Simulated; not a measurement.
# Co2F4, r2SCANh: a self-consistent calculation at fixed positions

Program: an electronic-structure code (development build), plane waves with its own PAW datasets. The cell is a known structure type with other elements put in, at an estimated volume. It was generated, and needn't be a real material.

## Input

Lengths are in Å, energies in eV and positions fractional. Keys for the starting density, mixing and convergence are left out.

```yaml
crystal:
  lattice:
    - [4.525069, 0.0, 0.0]
    - [0.0, 4.525069, 0.0]
    - [0.0, 0.0, 3.014532]
  atoms:
    - { symbol: Co, position: [0.0, 0.0, 0.0], spin: 3.0 }
    - { symbol: Co, position: [0.5, 0.5, 0.5], spin: -3.0 }
    - { symbol: F, position: [0.3035, 0.3035, 0.0], spin: 0.0 }
    - { symbol: F, position: [0.1965, 0.8035, 0.5], spin: 0.0 }
    - { symbol: F, position: [0.6965, 0.6965, 0.0], spin: 0.0 }
    - { symbol: F, position: [0.8035, 0.1965, 0.5], spin: 0.0 }
kpoints:
  mp_grid: { grid: [2, 2, 4], shift: [0, 0, 0] }
magnetization:
  spin_polarized: true
scf:
  occupations: { method: fermi_dirac }
hamiltonian:
  pseudopotentials: { kind: paw }
  xc: r2scanh
basis:
  ecutwfc: 500
```

## Result

The hybrid ran on the mesh above. Its free energy and density were then corrected to a 4×4×6 mesh, by adding the change that an r2SCAN run showed between the two meshes.

- Free energy: -13502.0218 eV per cell, -2250.3370 eV per atom (its zero depends on the PAW datasets)
- Valence electrons: 62
- k-points at the start of the run: 9
- Spin: collinear
- Total spin moment of the cell: about 0.0 μB

Electrons near each atom are the smooth valence density's integral over a sphere (radii in Å: Co 1.39, F 0.96). The spheres may overlap, only waves up to 11 Å⁻¹ are summed, and the values aren't ionic charges. The spin moments are the program's own, from other spheres that don't overlap.

| Atom | Electrons | Spin moment, μB |
|---|---|---|
| Co 1 | 16.99 | 2.58 |
| Co 2 | 16.99 | -2.58 |
| F 3 | 6.83 | -0.03 |
| F 4 | 6.83 | 0.03 |
| F 5 | 6.83 | -0.03 |
| F 6 | 6.83 | 0.03 |

Long-wave Fourier components of the smooth valence density, as its integral over the cell times exp(-iG·r), in electrons:

| h k l | d, Å | Re | Im |
|---|---|---|---|
| 1 1 0 | 3.200 | 28.1 | 0.00 |
| 1 -1 0 | 3.200 | 28.1 | 0.00 |
| 0 1 1 | 2.509 | 16.1 | 0.00 |
| 0 1 -1 | 2.509 | 16.1 | 0.00 |
| 1 0 1 | 2.509 | 16.1 | 0.00 |
| 1 0 -1 | 2.509 | 16.1 | 0.00 |
| 0 2 0 | 2.263 | 7.06 | 0.00 |
| 2 0 0 | 2.263 | 7.06 | 0.00 |
| 1 1 1 | 2.194 | -15.7 | 0.00 |
| 1 1 -1 | 2.194 | -15.7 | 0.00 |
| 1 -1 1 | 2.194 | 15.7 | 0.00 |
| 1 -1 -1 | 2.194 | 15.7 | 0.00 |
| 1 2 0 | 2.024 | 9.59 | 0.00 |
| 1 -2 0 | 2.024 | -9.59 | 0.00 |

This state isn't known to be the ground state. A hybrid can settle in a wrong state on a partly filled d or f shell, so these values are doubtful.
